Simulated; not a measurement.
# IAs4O6K, r2SCAN: a self-consistent calculation at fixed positions

Program: an electronic-structure code (development build), plane waves with its own PAW datasets. The cell is a slab in vacuum. It was generated, and needn't be a real material.

## Input

Lengths are in Å, energies in eV and positions fractional. Keys for the starting density, mixing and convergence are left out.

```yaml
crystal:
  lattice:
    - [5.430213, 0.0, 0.0]
    - [2.706419, 10.537044, 0.0]
    - [0.0, 0.0, 21.65044617]
  atoms:
    - { symbol: I, position: [0.924132, 0.98334, 0.42345851] }
    - { symbol: As, position: [0.376878, 0.071472, 0.50494788] }
    - { symbol: As, position: [0.9145, 0.012511, 0.57654149] }
    - { symbol: As, position: [0.567619, 0.737922, 0.42614435] }
    - { symbol: As, position: [0.107212, 0.668099, 0.49726367] }
    - { symbol: O, position: [0.092798, 0.13091, 0.57531446] }
    - { symbol: O, position: [0.316683, 0.246287, 0.47644477] }
    - { symbol: O, position: [0.590358, 0.145075, 0.57476827] }
    - { symbol: O, position: [0.83953, 0.609326, 0.44826678] }
    - { symbol: O, position: [0.18718, 0.519108, 0.54562028] }
    - { symbol: O, position: [0.372809, 0.610388, 0.46150321] }
    - { symbol: K, position: [0.757144, 0.384825, 0.51825622] }
kpoints:
  mp_grid: { grid: [4, 2, 1], shift: [0.0, 0.0, 0.0] }
magnetization:
  spin_polarized: false
scf:
  occupations: { method: fermi_dirac }
hamiltonian:
  pseudopotentials: { kind: paw }
  xc: r2scan
basis:
  ecutwfc: 500
```

## Result

- Free energy: -31931.2336 eV per cell, -2660.9361 eV per atom (its zero depends on the PAW datasets)
- Energy extrapolated to zero smearing: -31931.1338 eV per cell
- Valence electrons: 122
- k-points at the start of the run: 6
- Spin: not polarised

Electrons near each atom are the smooth valence density's integral over a sphere (radii in Å: I 1.40, As 1.40, O 0.95, K 1.40). The spheres may overlap, only waves up to 11 Å⁻¹ are summed, and the values aren't ionic charges.

| Atom | Electrons |
|---|---|
| I 1 | 15.02 |
| As 2 | 13.80 |
| As 3 | 14.17 |
| As 4 | 13.95 |
| As 5 | 15.14 |
| O 6 | 5.60 |
| O 7 | 5.43 |
| O 8 | 5.48 |
| O 9 | 5.62 |
| O 10 | 5.49 |
| O 11 | 5.80 |
| K 12 | 7.77 |

Long-wave Fourier components of the smooth valence density, as the integral over the cell of the density times exp(-iG·r), in electrons:

| h k l | d, Å | Re | Im |
|---|---|---|---|
| 0 0 1 | 21.650 | -114 | -3.41 |
| 0 0 2 | 10.825 | 90.4 | 5.98 |
| 0 1 0 | 10.537 | 21.4 | 8.52 |
| 0 1 1 | 9.475 | -4.07 | -4.02 |
| 0 1 -1 | 9.475 | -31.4 | -11.3 |
| 0 1 2 | 7.551 | -16.1 | -1.22 |
| 0 1 -2 | 7.551 | 32.0 | 12.0 |
| 0 0 3 | 7.217 | -59.0 | -7.20 |
| 0 1 3 | 5.954 | 33.6 | 5.99 |
| 0 1 -3 | 5.954 | -24.3 | -10.5 |
| 0 0 4 | 5.413 | 27.0 | 7.12 |
| 0 2 0 | 5.269 | 16.1 | -37.9 |
| 1 0 0 | 5.260 | 12.0 | -1.35 |
| 1 1 0 | 5.257 | 7.08 | 11.1 |

This state isn't known to be the ground state.
